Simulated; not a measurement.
# Ce2Cu8P6, a composed functional: a self-consistent calculation at fixed positions

Program: an electronic-structure code (development build), plane waves with its own PAW datasets. The cell is a known structure type with other elements put in, then strained and with its atoms displaced. It was generated, and needn't be a real material.

## Input

Lengths are in Å, energies in eV and positions fractional. Keys for the starting density, mixing and convergence are left out.

```yaml
crystal:
  lattice:
    - [5.793495, 0.008581, 0.071755]
    - [0.008581, 5.765648, -0.129668]
    - [0.091155, -0.164726, 7.528258]
  atoms:
    - { symbol: Ce, position: [0.216017, 0.243827, 0.01612] }
    - { symbol: Ce, position: [0.739536, 0.760234, 0.010889] }
    - { symbol: Cu, position: [0.480783, 0.977861, 0.667912] }
    - { symbol: Cu, position: [0.476785, 0.492487, 0.710135] }
    - { symbol: Cu, position: [0.021524, 0.453586, 0.678191] }
    - { symbol: Cu, position: [0.036606, 0.086203, 0.653578] }
    - { symbol: Cu, position: [0.003416, 0.972403, 0.344075] }
    - { symbol: Cu, position: [0.966608, 0.533565, 0.349735] }
    - { symbol: Cu, position: [0.478782, 0.547046, 0.315657] }
    - { symbol: Cu, position: [0.58139, 0.971851, 0.337946] }
    - { symbol: P, position: [0.749018, 0.248425, 0.853828] }
    - { symbol: P, position: [0.228466, 0.736139, 0.837599] }
    - { symbol: P, position: [0.213949, 0.783208, 0.11392] }
    - { symbol: P, position: [0.780241, 0.2816, 0.157603] }
    - { symbol: P, position: [0.229918, 0.262427, 0.484921] }
    - { symbol: P, position: [0.739487, 0.771448, 0.522817] }
kpoints:
  mp_grid: { grid: [3, 3, 3], shift: [0.5, 0.0, 0.0] }
magnetization:
  spin_polarized: false
scf:
  occupations: { method: fermi_dirac, width: 0.0771 }
  lower_state_search: "off"
hamiltonian:
  pseudopotentials: { kind: paw }
  xc: { exchange: b88, correlation: none }
basis:
  ecutwfc: 420
```

## Result

- Free energy: -70250.5894 eV per cell, -4390.6618 eV per atom (its zero depends on the PAW datasets)
- Energy extrapolated to zero smearing: -70250.4716 eV per cell
- Valence electrons: 206
- k-points at the start of the run: 14
- Spin: not polarised

Electrons near each atom are the smooth valence density's integral over a sphere (radii in Å: Ce 1.40, Cu 1.40, P 1.39). The spheres may overlap, only waves up to 11 Å⁻¹ are summed, and the values aren't ionic charges.

| Atom | Electrons |
|---|---|
| Ce 1 | 9.46 |
| Ce 2 | 9.40 |
| Cu 3 | 18.81 |
| Cu 4 | 18.77 |
| Cu 5 | 19.23 |
| Cu 6 | 19.27 |
| Cu 7 | 18.93 |
| Cu 8 | 18.85 |
| Cu 9 | 18.53 |
| Cu 10 | 18.87 |
| P 11 | 4.79 |
| P 12 | 5.06 |
| P 13 | 4.98 |
| P 14 | 4.83 |
| P 15 | 5.29 |
| P 16 | 5.17 |

Long-wave Fourier components of the smooth valence density, as its integral over the cell times exp(-iG·r), in electrons:

| h k l | d, Å | Re | Im |
|---|---|---|---|
| 0 0 1 | 7.521 | -47.1 | 1.89 |
| 1 0 0 | 5.792 | 5.34 | -1.23 |
| 0 1 0 | 5.761 | -0.41 | 2.36 |
| 0 1 -1 | 4.675 | -27.1 | 3.66 |
| 1 0 1 | 4.645 | 9.79 | -3.25 |
| 1 0 -1 | 4.535 | -23.2 | 1.86 |
| 0 1 1 | 4.479 | 14.2 | -4.96 |
| 1 1 0 | 4.093 | -11.7 | -11.9 |
| 1 -1 0 | 4.077 | 11.9 | 22.9 |
| 0 0 2 | 3.760 | -51.3 | 4.49 |
| 1 -1 1 | 3.660 | -2.25 | -13.1 |
| 1 1 -1 | 3.616 | -8.96 | 7.13 |
| 1 1 1 | 3.574 | 19.6 | 0.38 |
| 1 -1 -1 | 3.513 | 8.25 | -4.02 |

This state isn't known to be the ground state.
